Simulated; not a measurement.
# Cu16Te16S, RPBE: a self-consistent calculation at fixed positions

Program: an electronic-structure code (development build), plane waves with its own PAW datasets. The cell is a crystal's, with a point defect. It was generated, and needn't be a real material.

## Input

Lengths are in Å, energies in eV and positions fractional. Keys for the starting density, mixing and convergence are left out.

```yaml
crystal:
  lattice:
    - [12.458123, -0.027929, -0.053121]
    - [-0.018112, 8.13689, -0.015962]
    - [-0.02928, -0.013567, 6.76095]
  atoms:
    - { symbol: Cu, position: [0.065164, 0.369103, 0.457892] }
    - { symbol: Cu, position: [0.058482, 0.874692, 0.448318] }
    - { symbol: Cu, position: [0.312859, 0.376157, 0.448994] }
    - { symbol: Cu, position: [0.308693, 0.876749, 0.453427] }
    - { symbol: Cu, position: [0.562901, 0.376039, 0.44812] }
    - { symbol: Cu, position: [0.563172, 0.874377, 0.451459] }
    - { symbol: Cu, position: [0.817954, 0.381511, 0.463811] }
    - { symbol: Cu, position: [0.814736, 0.871868, 0.452922] }
    - { symbol: Cu, position: [0.187362, 0.121946, 0.545111] }
    - { symbol: Cu, position: [0.1905, 0.62792, 0.54109] }
    - { symbol: Cu, position: [0.438432, 0.125953, 0.544365] }
    - { symbol: Cu, position: [0.437354, 0.622715, 0.547416] }
    - { symbol: Cu, position: [0.685769, 0.121398, 0.548239] }
    - { symbol: Cu, position: [0.687419, 0.630528, 0.550642] }
    - { symbol: Cu, position: [0.937086, 0.11974, 0.546974] }
    - { symbol: Cu, position: [0.941832, 0.630922, 0.55332] }
    - { symbol: Te, position: [0.062369, 0.13151, 0.221978] }
    - { symbol: Te, position: [0.067047, 0.628433, 0.213767] }
    - { symbol: Te, position: [0.314391, 0.125289, 0.219556] }
    - { symbol: Te, position: [0.314105, 0.633035, 0.213381] }
    - { symbol: Te, position: [0.564866, 0.124897, 0.231376] }
    - { symbol: Te, position: [0.563435, 0.623105, 0.219901] }
    - { symbol: Te, position: [0.810892, 0.124266, 0.22149] }
    - { symbol: Te, position: [0.810289, 0.627732, 0.22067] }
    - { symbol: Te, position: [0.187415, 0.375635, 0.777631] }
    - { symbol: Te, position: [0.184913, 0.875984, 0.777931] }
    - { symbol: Te, position: [0.43919, 0.380801, 0.775186] }
    - { symbol: Te, position: [0.440808, 0.874986, 0.775657] }
    - { symbol: Te, position: [0.686554, 0.380808, 0.782791] }
    - { symbol: Te, position: [0.692882, 0.873779, 0.771819] }
    - { symbol: Te, position: [0.93913, 0.374649, 0.777249] }
    - { symbol: Te, position: [0.938816, 0.867319, 0.775347] }
    - { symbol: S, position: [0.928085, 0.375384, 0.137973] }
kpoints:
  mp_grid: { grid: [2, 3, 3], shift: [0.0, 0.5, 0.5] }
magnetization:
  spin_polarized: false
scf:
  occupations: { method: fermi_dirac, width: 0.0444 }
  lower_state_search: "off"
hamiltonian:
  pseudopotentials: { kind: paw }
  xc: rpbe
basis:
  ecutwfc: 420
```

## Result

- Free energy: -218809.0071 eV per cell, -6630.5760 eV per atom (its zero depends on the PAW datasets)
- Energy extrapolated to zero smearing: -218808.9667 eV per cell
- Valence electrons: 566
- k-points at the start of the run: 10
- Spin: not polarised

Electrons near each atom are the smooth valence density's integral over a sphere (radii in Å: Cu 1.40, Te 1.40, S 1.32). The spheres may overlap, only waves up to 11 Å⁻¹ are summed, and the values aren't ionic charges.

| Atom | Electrons |
|---|---|
| Cu 1 | 18.74 |
| Cu 2 | 18.72 |
| Cu 3 | 18.66 |
| Cu 4 | 18.71 |
| Cu 5 | 18.73 |
| Cu 6 | 18.74 |
| Cu 7 | 18.71 |
| Cu 8 | 18.77 |
| Cu 9 | 18.72 |
| Cu 10 | 18.68 |
| Cu 11 | 18.70 |
| Cu 12 | 18.71 |
| Cu 13 | 18.69 |
| Cu 14 | 18.75 |
| Cu 15 | 18.70 |
| Cu 16 | 18.76 |
| Te 17 | 14.20 |
| Te 18 | 14.15 |
| Te 19 | 14.15 |
| Te 20 | 14.13 |
| Te 21 | 14.22 |
| Te 22 | 14.16 |
| Te 23 | 14.19 |
| Te 24 | 14.18 |
| Te 25 | 14.16 |
| Te 26 | 14.16 |
| Te 27 | 14.16 |
| Te 28 | 14.14 |
| Te 29 | 14.14 |
| Te 30 | 14.21 |
| Te 31 | 14.27 |
| Te 32 | 14.21 |
| S 33 | 5.51 |

Long-wave Fourier components of the smooth valence density, as the integral over the cell of the density times exp(-iG·r), in electrons:

| h k l | d, Å | Re | Im |
|---|---|---|---|
| 1 0 0 | 12.458 | 5.87 | 2.27 |
| 0 1 0 | 8.137 | -3.12 | 0.28 |
| 1 -1 0 | 6.827 | -0.96 | 1.12 |
| 1 1 0 | 6.798 | -1.63 | -2.96 |
| 0 0 1 | 6.761 | -230 | -3.13 |
| 2 0 0 | 6.229 | 4.09 | 2.16 |
| 1 0 -1 | 5.964 | 3.71 | 1.96 |
| 1 0 1 | 5.921 | 1.69 | 0.14 |
| 0 1 -1 | 5.210 | -1.97 | -2.47 |
| 0 1 1 | 5.190 | -9.26 | -2.63 |
| 2 -1 0 | 4.957 | -3.65 | 1.24 |
| 2 1 0 | 4.935 | -1.12 | -6.84 |
| 1 1 -1 | 4.813 | 2.51 | -3.96 |
| 1 -1 -1 | 4.807 | -6.45 | -2.48 |

This state isn't known to be the ground state.
